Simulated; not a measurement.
# Cd2V4O8, PBE: a self-consistent calculation at fixed positions

Program: an electronic-structure code (development build), plane waves with its own PAW datasets. The cell matches entry 9012330 of the Crystallography Open Database, at 0.987 times its volume per atom.

## Input

Lengths are in Å, energies in eV and positions fractional. Keys for the starting density, mixing and convergence are left out.

```yaml
crystal:
  lattice:
    - [0.0, 4.328565, 4.328565]
    - [4.328565, 0.0, 4.328565]
    - [4.328565, 4.328565, 0.0]
  atoms:
    - { symbol: Cd, position: [0.0, 0.0, 0.0] }
    - { symbol: Cd, position: [0.25, 0.25, 0.25] }
    - { symbol: V, position: [0.625, 0.625, 0.625] }
    - { symbol: V, position: [0.125, 0.625, 0.625] }
    - { symbol: V, position: [0.625, 0.625, 0.125] }
    - { symbol: V, position: [0.625, 0.125, 0.625] }
    - { symbol: O, position: [0.394, 0.394, 0.394] }
    - { symbol: O, position: [0.432, 0.856, 0.856] }
    - { symbol: O, position: [0.394, 0.394, 0.818] }
    - { symbol: O, position: [0.856, 0.432, 0.856] }
    - { symbol: O, position: [0.818, 0.394, 0.394] }
    - { symbol: O, position: [0.856, 0.856, 0.856] }
    - { symbol: O, position: [0.394, 0.818, 0.394] }
    - { symbol: O, position: [0.856, 0.856, 0.432] }
kpoints:
  mp_grid: { grid: [4, 4, 4], shift: [0.0, 0.0, 0.0] }
magnetization:
  spin_polarized: false
scf:
  occupations: { method: fermi_dirac }
  lower_state_search: "off"
hamiltonian:
  pseudopotentials: { kind: paw }
  xc: pbe
basis:
  ecutwfc: 420
```

## Result

- Free energy: -32702.9663 eV per cell, -2335.9262 eV per atom (its zero depends on the PAW datasets)
- Energy extrapolated to zero smearing: -32702.6608 eV per cell
- Valence electrons: 140
- k-points at the start of the run: 8
- Spin: not polarised

Electrons near each atom are the smooth valence density's integral over a sphere (radii in Å: Cd 1.40, V 1.40, O 0.95). The spheres may overlap, only waves up to 11 Å⁻¹ are summed, and the values aren't ionic charges.

| Atom | Electrons |
|---|---|
| Cd 1 | 18.87 |
| Cd 2 | 18.87 |
| V 3 | 12.86 |
| V 4 | 12.86 |
| V 5 | 12.86 |
| V 6 | 12.86 |
| O 7 | 5.74 |
| O 8 | 5.74 |
| O 9 | 5.74 |
| O 10 | 5.74 |
| O 11 | 5.74 |
| O 12 | 5.74 |
| O 13 | 5.74 |
| O 14 | 5.74 |

Long-wave Fourier components of the smooth valence density, as its integral over the cell times exp(-iG·r), in electrons:

| h k l | d, Å | Re | Im |
|---|---|---|---|
| 0 0 1 | 4.998 | -3.64 | 3.64 |
| 0 1 0 | 4.998 | -3.64 | 3.64 |
| 1 0 0 | 4.998 | -3.64 | 3.64 |
| 1 1 1 | 4.998 | -3.64 | -3.64 |
| 0 1 -1 | 3.061 | 29.2 | 0.00 |
| 1 0 -1 | 3.061 | 29.2 | 0.00 |
| 1 1 2 | 3.061 | 29.2 | 0.00 |
| 1 2 1 | 3.061 | 29.2 | 0.00 |
| 1 -1 0 | 3.061 | 29.2 | 0.00 |
| 2 1 1 | 3.061 | 29.2 | 0.00 |
| 0 1 2 | 2.610 | 21.3 | 21.3 |
| 0 2 1 | 2.610 | 21.3 | 21.3 |
| 1 0 2 | 2.610 | 21.3 | 21.3 |
| 1 2 2 | 2.610 | 21.3 | -21.3 |

This state isn't known to be the ground state.
